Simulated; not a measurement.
# LaAu2, PBE with spin-orbit coupling: a self-consistent calculation at fixed positions

Program: an electronic-structure code (development build), plane waves with its own PAW datasets. The cell is a known structure type with other elements put in, at an estimated volume. It was generated, and needn't be a real material.

## Input

Lengths are in Å, energies in eV and positions fractional. Keys for the starting density, mixing and convergence are left out.

```yaml
crystal:
  lattice:
    - [2.449361, 4.242413, 0.0]
    - [-2.449361, 4.242413, 0.0]
    - [0.0, 0.0, 3.396798]
  atoms:
    - { symbol: La, position: [0.0, 0.0, 0.0] }
    - { symbol: Au, position: [0.3333, 0.3334, 0.5] }
    - { symbol: Au, position: [0.6666, 0.6667, 0.5] }
kpoints:
  mp_grid: { grid: [4, 4, 5], shift: [0.0, 0.0, 0.5] }
magnetization:
  noncollinear: true
  spin_orbit: true
scf:
  occupations: { method: fermi_dirac }
hamiltonian:
  pseudopotentials: { kind: paw_fr }
  xc: pbe
basis:
  ecutwfc: 420
```

## Result

- Free energy: -32631.4625 eV per cell, -10877.1542 eV per atom (its zero depends on the PAW datasets)
- Energy extrapolated to zero smearing: -32631.4203 eV per cell
- Valence electrons: 49
- k-points at the start of the run: 21
- Spin: spinor wavefunctions, with every site's spin moment under 0.01 μB

Electrons near each atom are the smooth valence density's integral over a sphere (radii in Å: La 1.40, Au 1.40). The spheres may overlap, only waves up to 11 Å⁻¹ are summed, and the values aren't ionic charges.

| Atom | Electrons |
|---|---|
| La 1 | 8.20 |
| Au 2 | 17.86 |
| Au 3 | 17.86 |

Long-wave Fourier components of the smooth valence density, as the integral over the cell of the density times exp(-iG·r), in electrons:

| h k l | d, Å | Re | Im |
|---|---|---|---|
| 0 1 0 | 4.242 | -8.49 | 0.00 |
| 1 0 0 | 4.242 | -8.49 | 0.00 |
| 1 1 0 | 4.242 | -8.48 | 0.00 |
| 0 0 1 | 3.397 | -21.1 | 0.00 |
| 0 1 1 | 2.652 | 13.5 | 0.00 |
| 0 1 -1 | 2.652 | 13.5 | 0.00 |
| 1 0 1 | 2.652 | 13.5 | 0.00 |
| 1 0 -1 | 2.652 | 13.5 | 0.00 |
| 1 1 1 | 2.652 | 13.5 | 0.00 |
| 1 1 -1 | 2.652 | 13.5 | 0.00 |
| 1 -1 0 | 2.449 | 21.4 | 0.01 |
| 1 2 0 | 2.449 | 21.4 | -0.01 |
| 2 1 0 | 2.449 | 21.4 | 0.01 |
| 0 2 0 | 2.121 | -6.01 | 0.00 |

This state isn't known to be the ground state.
